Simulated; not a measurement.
# Hg, r2SCAN: a self-consistent calculation at fixed positions

Program: an electronic-structure code (development build), plane waves with its own PAW datasets. The cell is a known structure type with other elements put in, at an estimated volume. It was generated, and needn't be a real material.

## Input

Lengths are in Å, energies in eV and positions fractional. Keys for the starting density, mixing and convergence are left out.

```yaml
crystal:
  lattice:
    - [-1.833258, 1.833258, 1.833258]
    - [1.833258, -1.833258, 1.833258]
    - [1.833258, 1.833258, -1.833258]
  atoms:
    - { symbol: Hg, position: [0.0, 0.0, 0.0] }
kpoints:
  mp_grid: { grid: [7, 7, 7], shift: [0.0, 0.0, 0.0] }
magnetization:
  spin_polarized: false
scf:
  occupations: { method: fermi_dirac }
  lower_state_search: "off"
hamiltonian:
  pseudopotentials: { kind: paw }
  xc: r2scan
basis:
  ecutwfc: 500
```

## Result

- Free energy: -13827.8203 eV per cell, -13827.8203 eV per atom (its zero depends on the PAW datasets)
- Energy extrapolated to zero smearing: -13827.8152 eV per cell
- Valence electrons: 20
- k-points at the start of the run: 20
- Spin: not polarised

Electrons near each atom are the smooth valence density's integral over a sphere (radii in Å: Hg 1.40). The spheres may overlap, only waves up to 11 Å⁻¹ are summed, and the values aren't ionic charges.

| Atom | Electrons |
|---|---|
| Hg 1 | 18.55 |

Long-wave Fourier components of the smooth valence density, as its integral over the cell times exp(-iG·r), in electrons:

| h k l | d, Å | Re | Im |
|---|---|---|---|
| 0 0 1 | 2.593 | 10.9 | 0.00 |
| 0 1 0 | 2.593 | 10.9 | 0.00 |
| 0 1 -1 | 2.593 | 10.9 | 0.00 |
| 1 0 0 | 2.593 | 10.9 | 0.00 |
| 1 0 -1 | 2.593 | 10.9 | 0.00 |
| 1 -1 0 | 2.593 | 10.9 | 0.00 |
| 1 1 -1 | 1.833 | 6.71 | 0.00 |
| 1 -1 1 | 1.833 | 6.71 | 0.00 |
| 1 -1 -1 | 1.833 | 6.71 | 0.00 |
| 1 0 1 | 1.497 | 4.29 | 0.00 |
| 0 1 1 | 1.497 | 4.29 | 0.00 |
| 0 1 -2 | 1.497 | 4.29 | 0.00 |
| 0 2 -1 | 1.497 | 4.29 | 0.00 |
| 1 0 -2 | 1.497 | 4.29 | 0.00 |

This state isn't known to be the ground state.
